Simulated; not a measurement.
# Ba4Sb4Zn2, a composed functional: a self-consistent calculation at fixed positions

Program: an electronic-structure code (development build), plane waves with its own PAW datasets. The cell is strained, with displaced atoms. It was generated, and needn't be a real material.

## Input

Lengths are in Å, energies in eV and positions fractional. Keys for the starting density, mixing and convergence are left out.

```yaml
crystal:
  lattice:
    - [-0.008787, -0.017658, 7.004989]
    - [6.975214, -3.561541, 3.502697]
    - [6.954021, 3.502627, -3.52054]
  atoms:
    - { symbol: Ba, position: [0.301071, 0.022038, 0.699878] }
    - { symbol: Ba, position: [0.665283, 0.953967, 0.291978] }
    - { symbol: Ba, position: [0.21176, 0.668508, 0.062759] }
    - { symbol: Ba, position: [0.842245, 0.309828, 0.963444] }
    - { symbol: Sb, position: [0.252847, 0.838973, 0.374942] }
    - { symbol: Sb, position: [0.688836, 0.174539, 0.60238] }
    - { symbol: Sb, position: [0.19194, 0.412481, 0.798183] }
    - { symbol: Sb, position: [0.808937, 0.583194, 0.187179] }
    - { symbol: Zn, position: [0.245548, 0.503086, 0.51173] }
    - { symbol: Zn, position: [0.781491, 0.471394, 0.504186] }
kpoints:
  mp_grid: { grid: [4, 3, 3], shift: [0.0, 0.5, 0.0] }
magnetization:
  spin_polarized: false
scf:
  occupations: { method: methfessel_paxton, width: 0.051 }
  lower_state_search: "off"
hamiltonian:
  pseudopotentials: { kind: paw }
  xc: { exchange: r2scan, correlation: pbe }
basis:
  ecutwfc: 500
```

## Result

- Free energy: -56510.7351 eV per cell, -5651.0735 eV per atom (its zero depends on the PAW datasets)
- Energy extrapolated to zero smearing: -56510.7351 eV per cell
- Valence electrons: 124
- k-points at the start of the run: 19
- Spin: not polarised

Electrons near each atom are the smooth valence density's integral over a sphere (radii in Å: Ba 1.40, Sb 1.40, Zn 1.40). The spheres may overlap, only waves up to 11 Å⁻¹ are summed, and the values aren't ionic charges.

| Atom | Electrons |
|---|---|
| Ba 1 | 7.37 |
| Ba 2 | 7.36 |
| Ba 3 | 7.37 |
| Ba 4 | 7.38 |
| Sb 5 | 13.23 |
| Sb 6 | 13.19 |
| Sb 7 | 13.31 |
| Sb 8 | 13.28 |
| Zn 9 | 11.27 |
| Zn 10 | 11.21 |

Long-wave Fourier components of the smooth valence density, as its integral over the cell times exp(-iG·r), in electrons:

| h k l | d, Å | Re | Im |
|---|---|---|---|
| 0 1 1 | 6.964 | 29.1 | 1.02 |
| 0 1 0 | 6.309 | -23.1 | -1.92 |
| 0 0 1 | 6.266 | -22.8 | -1.23 |
| 1 0 -1 | 6.264 | -3.38 | 1.67 |
| 1 1 0 | 6.252 | -0.31 | -0.03 |
| 1 1 -1 | 4.981 | 2.54 | -1.69 |
| 1 0 0 | 4.955 | 6.10 | -2.46 |
| 1 2 0 | 4.059 | 23.5 | 0.79 |
| 1 -1 -1 | 4.052 | 27.4 | 2.80 |
| 1 0 -2 | 4.043 | -20.6 | 1.41 |
| 1 1 1 | 4.023 | -22.3 | -5.35 |
| 0 2 1 | 3.892 | -19.0 | -3.59 |
| 1 -1 -2 | 3.875 | -4.75 | -1.16 |
| 1 2 1 | 3.865 | 1.36 | 2.27 |

This state isn't known to be the ground state.
